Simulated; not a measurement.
# Sb4Te4I4, PBE: a self-consistent calculation at fixed positions

Program: an electronic-structure code (development build), plane waves with its own PAW datasets. The cell is a slab in vacuum. It was generated, and needn't be a real material.

## Input

Lengths are in Å, energies in eV and positions fractional. Keys for the starting density, mixing and convergence are left out.

```yaml
crystal:
  lattice:
    - [7.475864, 0.0, 0.0]
    - [0.424184, 7.122704, 0.0]
    - [0.0, 0.0, 17.602638]
  atoms:
    - { symbol: Sb, position: [0.692968, 0.574968, 0.062247] }
    - { symbol: Sb, position: [0.557007, 0.787905, 0.285103] }
    - { symbol: Sb, position: [0.290284, 0.489076, 0.012361] }
    - { symbol: Sb, position: [0.063517, 0.694599, 0.248405] }
    - { symbol: Te, position: [0.002718, 0.389434, 0.152479] }
    - { symbol: Te, position: [0.785397, 0.60035, 0.33671] }
    - { symbol: Te, position: [0.781714, 0.887515, 0.170788] }
    - { symbol: Te, position: [0.560683, 0.055729, 0.382983] }
    - { symbol: I, position: [0.487191, 0.381123, 0.187804] }
    - { symbol: I, position: [0.352605, 0.536254, 0.423135] }
    - { symbol: I, position: [0.273702, 0.855983, 0.112772] }
    - { symbol: I, position: [0.101385, 0.075911, 0.334548] }
kpoints:
  mp_grid: { grid: [3, 3, 1], shift: [0.0, 0.0, 0.0] }
magnetization:
  spin_polarized: false
scf:
  occupations: { method: fermi_dirac }
  lower_state_search: "off"
hamiltonian:
  pseudopotentials: { kind: paw }
  xc: pbe
basis:
  ecutwfc: 420
```

## Result

- Free energy: -83904.6105 eV per cell, -6992.0509 eV per atom (its zero depends on the PAW datasets)
- Energy extrapolated to zero smearing: -83904.4519 eV per cell
- Valence electrons: 192
- k-points at the start of the run: 5
- Spin: not polarised

Electrons near each atom are the smooth valence density's integral over a sphere (radii in Å: Sb 1.40, Te 1.40, I 1.40). The spheres may overlap, only waves up to 11 Å⁻¹ are summed, and the values aren't ionic charges.

| Atom | Electrons |
|---|---|
| Sb 1 | 12.84 |
| Sb 2 | 13.48 |
| Sb 3 | 12.80 |
| Sb 4 | 13.05 |
| Te 5 | 13.99 |
| Te 6 | 14.38 |
| Te 7 | 14.10 |
| Te 8 | 14.00 |
| I 9 | 15.02 |
| I 10 | 15.00 |
| I 11 | 15.03 |
| I 12 | 14.99 |

Long-wave Fourier components of the smooth valence density, as its integral over the cell times exp(-iG·r), in electrons:

| h k l | d, Å | Re | Im |
|---|---|---|---|
| 0 0 1 | 17.603 | 17.5 | -135 |
| 0 0 2 | 8.801 | -28.8 | -4.76 |
| 1 0 0 | 7.463 | -15.7 | -5.76 |
| 0 1 0 | 7.123 | -27.9 | 32.3 |
| 1 0 1 | 6.871 | 13.5 | -0.24 |
| 1 0 -1 | 6.871 | 1.25 | -6.70 |
| 0 1 1 | 6.603 | 4.85 | 12.6 |
| 0 1 -1 | 6.603 | -45.5 | -0.72 |
| 0 0 3 | 5.867 | 11.2 | -27.9 |
| 1 0 2 | 5.692 | -15.6 | -30.4 |
| 1 0 -2 | 5.692 | -17.1 | -8.23 |
| 0 1 2 | 5.537 | -16.6 | 1.80 |
| 0 1 -2 | 5.537 | -22.6 | -25.0 |
| 1 1 0 | 5.313 | -5.24 | 1.81 |

This state isn't known to be the ground state.
